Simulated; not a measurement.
# Zn2Co4, RPBE: a self-consistent calculation at fixed positions

Program: an electronic-structure code (development build), plane waves with its own PAW datasets. The cell is a known structure type with other elements put in, at an estimated volume. It was generated, and needn't be a real material.

## Input

Lengths are in Å, energies in eV and positions fractional. Keys for the starting density, mixing and convergence are left out.

```yaml
crystal:
  lattice:
    - [0.0, 3.253172, 3.253172]
    - [3.253172, 0.0, 3.253172]
    - [3.253172, 3.253172, 0.0]
  atoms:
    - { symbol: Zn, position: [0.0, 0.0, 0.0] }
    - { symbol: Zn, position: [0.25, 0.25, 0.25] }
    - { symbol: Co, position: [0.625, 0.625, 0.625] }
    - { symbol: Co, position: [0.125, 0.625, 0.625] }
    - { symbol: Co, position: [0.625, 0.625, 0.125] }
    - { symbol: Co, position: [0.625, 0.125, 0.625] }
kpoints:
  mp_grid: { grid: [5, 5, 5], shift: [0.0, 0.0, 0.0] }
magnetization:
  spin_polarized: false
scf:
  occupations: { method: fermi_dirac }
  lower_state_search: "off"
hamiltonian:
  pseudopotentials: { kind: paw }
  xc: rpbe
basis:
  ecutwfc: 420
```

## Result

- Free energy: -27171.5870 eV per cell, -4528.5978 eV per atom (its zero depends on the PAW datasets)
- Energy extrapolated to zero smearing: -27171.4408 eV per cell
- Valence electrons: 92
- k-points at the start of the run: 10
- Spin: not polarised

Electrons near each atom are the smooth valence density's integral over a sphere (radii in Å: Zn 1.40, Co 1.39). The spheres may overlap, only waves up to 11 Å⁻¹ are summed, and the values aren't ionic charges.

| Atom | Electrons |
|---|---|
| Zn 1 | 11.50 |
| Zn 2 | 11.50 |
| Co 3 | 17.22 |
| Co 4 | 17.22 |
| Co 5 | 17.22 |
| Co 6 | 17.22 |

Long-wave Fourier components of the smooth valence density, as its integral over the cell times exp(-iG·r), in electrons:

| h k l | d, Å | Re | Im |
|---|---|---|---|
| 0 1 0 | 3.756 | -10.3 | 10.3 |
| 1 0 0 | 3.756 | -10.3 | 10.3 |
| 1 1 1 | 3.756 | -10.3 | -10.3 |
| 0 0 1 | 3.756 | -10.3 | 10.3 |
| 1 -1 0 | 2.300 | 14.2 | 0.00 |
| 0 1 -1 | 2.300 | 14.2 | 0.00 |
| 1 0 -1 | 2.300 | 14.2 | 0.00 |
| 1 2 1 | 2.300 | 14.2 | 0.00 |
| 2 1 1 | 2.300 | 14.2 | 0.00 |
| 1 1 2 | 2.300 | 14.2 | 0.00 |
| 1 -1 1 | 1.962 | 19.5 | -19.5 |
| 1 -1 -1 | 1.962 | 19.5 | 19.5 |
| 0 2 1 | 1.962 | 19.5 | 19.5 |
| 1 2 0 | 1.962 | 19.5 | 19.5 |

This state isn't known to be the ground state.
